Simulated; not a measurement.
# ScV2O8K3, a composed functional: a self-consistent calculation at fixed positions

Program: an electronic-structure code (development build), plane waves with its own PAW datasets. The cell is disordered. It was generated, and needn't be a real material.

## Input

Lengths are in Å, energies in eV and positions fractional. Keys for the starting density, mixing and convergence are left out.

```yaml
crystal:
  lattice:
    - [5.895859, 0.023043, -0.064175]
    - [0.072375, 6.441941, -0.210314]
    - [0.574446, -0.100828, 6.012214]
  atoms:
    - { symbol: Sc, position: [0.351543, 0.234633, 0.68011] }
    - { symbol: V, position: [0.27714, 0.918965, 0.237184] }
    - { symbol: V, position: [0.726179, 0.052834, 0.201189] }
    - { symbol: O, position: [0.506837, 0.784697, 0.860687] }
    - { symbol: O, position: [0.978667, 0.044076, 0.467511] }
    - { symbol: O, position: [0.941211, 0.761826, 0.18612] }
    - { symbol: O, position: [0.848855, 0.200624, 0.723406] }
    - { symbol: O, position: [0.660832, 0.461888, 0.717888] }
    - { symbol: O, position: [0.917878, 0.4528, 0.963846] }
    - { symbol: O, position: [0.522308, 0.922, 0.511208] }
    - { symbol: O, position: [0.165248, 0.206192, 0.063983] }
    - { symbol: K, position: [0.494712, 0.47888, 0.124124] }
    - { symbol: K, position: [0.972986, 0.432549, 0.397063] }
    - { symbol: K, position: [0.082458, 0.813671, 0.780766] }
kpoints:
  mp_grid: { grid: [3, 3, 3], shift: [0.0, 0.0, 0.0] }
magnetization:
  spin_polarized: false
scf:
  occupations: { method: tetrahedron }
  lower_state_search: "off"
hamiltonian:
  pseudopotentials: { kind: paw }
  xc:
    exchange: { pbe: { weight: 1.0, kappa: 1.254, mu: 0.1652 } }
    correlation: { pbe: { weight: 1.0, beta: 0.0363 } }
basis:
  ecutwfc: 420
```

## Result

- Free energy: -17040.1297 eV per cell, -1217.1521 eV per atom (its zero depends on the PAW datasets)
- Valence electrons: 112
- k-points at the start of the run: 14
- Spin: not polarised

Electrons near each atom are the smooth valence density's integral over a sphere (radii in Å: Sc 1.40, V 1.40, O 0.95, K 1.40). The spheres may overlap, only waves up to 11 Å⁻¹ are summed, and the values aren't ionic charges.

| Atom | Electrons |
|---|---|
| Sc 1 | 9.18 |
| V 2 | 11.71 |
| V 3 | 11.58 |
| O 4 | 5.32 |
| O 5 | 5.45 |
| O 6 | 5.44 |
| O 7 | 5.27 |
| O 8 | 5.33 |
| O 9 | 5.28 |
| O 10 | 5.40 |
| O 11 | 5.43 |
| K 12 | 7.95 |
| K 13 | 7.98 |
| K 14 | 7.94 |

Long-wave Fourier components of the smooth valence density, as its integral over the cell times exp(-iG·r), in electrons:

| h k l | d, Å | Re | Im |
|---|---|---|---|
| 0 1 0 | 6.437 | 14.7 | -5.85 |
| 0 0 1 | 6.012 | 4.70 | -7.62 |
| 1 0 0 | 5.874 | 5.03 | 1.30 |
| 0 1 -1 | 4.506 | -13.4 | 16.8 |
| 1 0 1 | 4.392 | -1.89 | -5.47 |
| 1 1 0 | 4.382 | 3.08 | -9.83 |
| 1 -1 0 | 4.297 | -5.16 | -4.85 |
| 0 1 1 | 4.289 | -2.27 | -7.17 |
| 1 0 -1 | 4.033 | -1.08 | 3.80 |
| 1 -1 1 | 3.665 | 9.38 | 3.51 |
| 1 1 1 | 3.592 | 6.73 | 0.98 |
| 1 1 -1 | 3.492 | -1.42 | -1.36 |
| 1 -1 -1 | 3.348 | -0.54 | -6.50 |
| 0 2 0 | 3.219 | 7.83 | 13.8 |

This state isn't known to be the ground state.
